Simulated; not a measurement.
# O2, r2SCAN: a self-consistent calculation at fixed positions

Program: an electronic-structure code (development build), plane waves with its own PAW datasets. The system is an isolated atom, molecule or cluster in a periodic box.

## Input

Lengths are in Å, energies in eV and positions fractional. Keys for the starting density, mixing and convergence are left out.

```yaml
crystal:
  lattice:
    - [12.845709, 0.0, 0.0]
    - [0.0, 12.414498, 0.0]
    - [0.0, 0.0, 11.724944]
  atoms:
    - { symbol: O, position: [0.595862, 0.48736, 0.150198] }
    - { symbol: O, position: [0.66444, 0.425213, 0.233774] }
kpoints:
  mp_grid: { grid: [1, 1, 1], shift: [0.0, 0.0, 0.0] }
magnetization:
  spin_polarized: false
scf:
  occupations: { method: fermi_dirac }
  lower_state_search: "off"
hamiltonian:
  pseudopotentials: { kind: paw }
  xc: r2scan
basis:
  ecutwfc: 500
```

## Result

- Free energy: -1128.5509 eV per cell, -564.2754 eV per atom (its zero depends on the PAW datasets)
- Energy extrapolated to zero smearing: -1128.4123 eV per cell
- Valence electrons: 12
- k-points at the start of the run: 1
- Spin: not polarised

Electrons near each atom are the smooth valence density's integral over a sphere (radii in Å: O 0.95). The spheres may overlap, only waves up to 11 Å⁻¹ are summed, and the values aren't ionic charges.

| Atom | Electrons |
|---|---|
| O 1 | 5.25 |
| O 2 | 5.25 |

Long-wave Fourier components of the smooth valence density, as its integral over the cell times exp(-iG·r), in electrons:

| h k l | d, Å | Re | Im |
|---|---|---|---|
| 1 0 0 | 12.846 | -7.85 | 8.38 |
| 0 1 0 | 12.415 | -11.1 | -3.12 |
| 0 0 1 | 11.725 | 4.03 | -10.6 |
| 1 1 0 | 8.927 | 9.82 | -5.93 |
| 1 -1 0 | 8.927 | 4.85 | -9.36 |
| 1 0 1 | 8.660 | 4.46 | 9.16 |
| 1 0 -1 | 8.660 | -10.6 | -4.33 |
| 0 1 1 | 8.524 | -6.81 | 9.15 |
| 0 1 -1 | 8.524 | -0.92 | -10.2 |
| 1 1 1 | 7.103 | -1.91 | -10.6 |
| 1 1 -1 | 7.103 | 8.57 | 6.69 |
| 1 -1 1 | 7.103 | -5.84 | -6.56 |
| 1 -1 -1 | 7.103 | 11.0 | 1.26 |
| 2 0 0 | 6.423 | -0.65 | -10.0 |

This state isn't known to be the ground state.
